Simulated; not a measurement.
# TaCuN2, a composed functional: a self-consistent calculation at fixed positions

Program: an electronic-structure code (development build), plane waves with its own PAW datasets. The cell is strained, with displaced atoms. It was generated, and needn't be a real material.

## Input

Lengths are in Å, energies in eV and positions fractional. Keys for the starting density, mixing and convergence are left out.

```yaml
crystal:
  lattice:
    - [3.163262, -0.017378, -0.020402]
    - [-1.59668, 2.824786, -0.020808]
    - [-0.027782, -1.943761, 5.995788]
  atoms:
    - { symbol: Ta, position: [0.513028, 0.992918, 0.485808], spin: 0.0 }
    - { symbol: Cu, position: [0.03351, 0.053145, 0.005179], spin: 1.0 }
    - { symbol: "N", position: [0.15269, 0.309071, 0.339038], spin: 0.0 }
    - { symbol: "N", position: [0.860127, 0.709963, 0.636123], spin: 0.0 }
kpoints:
  mp_grid: { grid: [4, 4, 2], shift: [0, 0, 0] }
magnetization:
  spin_polarized: true
scf:
  occupations: { method: fermi_dirac }
hamiltonian:
  pseudopotentials: { kind: paw }
  xc: { preset: r2scan0, exx: 0.132 }
basis:
  ecutwfc: 500
```

## Result

The hybrid ran on the mesh above. Its free energy and density were then corrected to a 7×7×3 mesh, by adding the change that an r2SCAN run showed between the two meshes.

- Free energy: -17342.3453 eV per cell, -4335.5863 eV per atom (its zero depends on the PAW datasets)
- Valence electrons: 42
- k-points at the start of the run: 20
- Spin: collinear, with every site's spin moment under 0.01 μB

Electrons near each atom are the smooth valence density's integral over a sphere (radii in Å: Ta 1.40, Cu 1.40, N 1.02). The spheres may overlap, only waves up to 11 Å⁻¹ are summed, and the values aren't ionic charges.

| Atom | Electrons |
|---|---|
| Ta 1 | 11.89 |
| Cu 2 | 18.36 |
| N 3 | 5.21 |
| N 4 | 5.12 |

Long-wave Fourier components of the smooth valence density, as its integral over the cell times exp(-iG·r), in electrons:

| h k l | d, Å | Re | Im |
|---|---|---|---|
| 0 0 1 | 5.974 | 1.60 | -1.92 |
| 0 0 2 | 2.987 | 18.8 | -0.14 |
| 0 1 -1 | 2.791 | 13.8 | -4.80 |
| 1 -1 0 | 2.738 | 11.9 | 2.54 |
| 1 0 0 | 2.704 | 11.8 | -2.60 |
| 0 1 0 | 2.669 | 16.6 | -4.15 |
| 1 -1 1 | 2.647 | 21.2 | 1.22 |
| 1 0 -1 | 2.641 | 20.6 | -3.55 |
| 0 1 -2 | 2.408 | 12.9 | -3.08 |
| 1 -1 -1 | 2.357 | 11.8 | 1.32 |
| 1 0 1 | 2.318 | 11.6 | -3.25 |
| 1 0 -2 | 2.203 | 3.51 | 0.23 |
| 1 -1 2 | 2.192 | 3.41 | -0.35 |
| 0 1 1 | 2.191 | 4.59 | -5.00 |

This state isn't known to be the ground state.
